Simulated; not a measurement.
# Cs2AgAuCl6, PBE: a self-consistent calculation at fixed positions

Program: an electronic-structure code (development build), plane waves with its own PAW datasets. The cell is strained, with displaced atoms. It was generated, and needn't be a real material.

## Input

Lengths are in Å, energies in eV and positions fractional. Keys for the starting density, mixing and convergence are left out.

```yaml
crystal:
  lattice:
    - [-0.008054, 4.92262, 5.272061]
    - [5.279398, -0.173411, 5.437418]
    - [5.02002, 4.8286, 0.085967]
  atoms:
    - { symbol: Cs, position: [0.241913, 0.246692, 0.261236] }
    - { symbol: Cs, position: [0.762604, 0.762735, 0.737979] }
    - { symbol: Ag, position: [0.525783, 0.510554, 0.476771] }
    - { symbol: Au, position: [0.006672, 0.020475, 0.966266] }
    - { symbol: Cl, position: [0.751113, 0.262062, 0.208741] }
    - { symbol: Cl, position: [0.237596, 0.742884, 0.25305] }
    - { symbol: Cl, position: [0.250042, 0.751321, 0.744574] }
    - { symbol: Cl, position: [0.764874, 0.229899, 0.783066] }
    - { symbol: Cl, position: [0.238975, 0.2307, 0.754507] }
    - { symbol: Cl, position: [0.776688, 0.7521, 0.212653] }
kpoints:
  mp_grid: { grid: [3, 3, 3], shift: [0.5, 0.5, 0.5] }
magnetization:
  spin_polarized: false
scf:
  occupations: { method: fermi_dirac }
  lower_state_search: "off"
hamiltonian:
  pseudopotentials: { kind: paw }
  xc: pbe
basis:
  ecutwfc: 420
```

## Result

- Free energy: -38567.7032 eV per cell, -3856.7703 eV per atom (its zero depends on the PAW datasets)
- Energy extrapolated to zero smearing: -38567.6580 eV per cell
- Valence electrons: 98
- k-points at the start of the run: 14
- Spin: not polarised

Electrons near each atom are the smooth valence density's integral over a sphere (radii in Å: Cs 1.40, Ag 1.40, Au 1.40, Cl 1.28). The spheres may overlap, only waves up to 11 Å⁻¹ are summed, and the values aren't ionic charges.

| Atom | Electrons |
|---|---|
| Cs 1 | 6.69 |
| Cs 2 | 6.70 |
| Ag 3 | 17.87 |
| Au 4 | 18.01 |
| Cl 5 | 6.21 |
| Cl 6 | 6.20 |
| Cl 7 | 6.21 |
| Cl 8 | 6.43 |
| Cl 9 | 6.25 |
| Cl 10 | 6.19 |

Long-wave Fourier components of the smooth valence density, as the integral over the cell of the density times exp(-iG·r), in electrons:

| h k l | d, Å | Re | Im |
|---|---|---|---|
| 0 1 0 | 6.161 | 1.10 | -0.84 |
| 1 0 0 | 5.913 | 3.12 | 1.90 |
| 1 1 1 | 5.881 | 2.26 | 2.16 |
| 0 0 1 | 5.760 | 2.40 | 1.16 |
| 1 1 0 | 5.307 | 30.9 | -5.57 |
| 0 1 1 | 5.144 | 31.0 | 3.20 |
| 1 0 1 | 4.957 | 30.8 | 5.96 |
| 1 2 1 | 3.784 | 27.4 | -5.52 |
| 1 -1 0 | 3.667 | 27.0 | -0.48 |
| 0 1 -1 | 3.647 | 26.0 | -10.7 |
| 1 0 -1 | 3.609 | 26.0 | -4.25 |
| 2 1 1 | 3.598 | 26.6 | -3.17 |
| 1 1 2 | 3.479 | 26.1 | 4.79 |
| 1 2 0 | 3.243 | -4.57 | 0.22 |

This state isn't known to be the ground state.
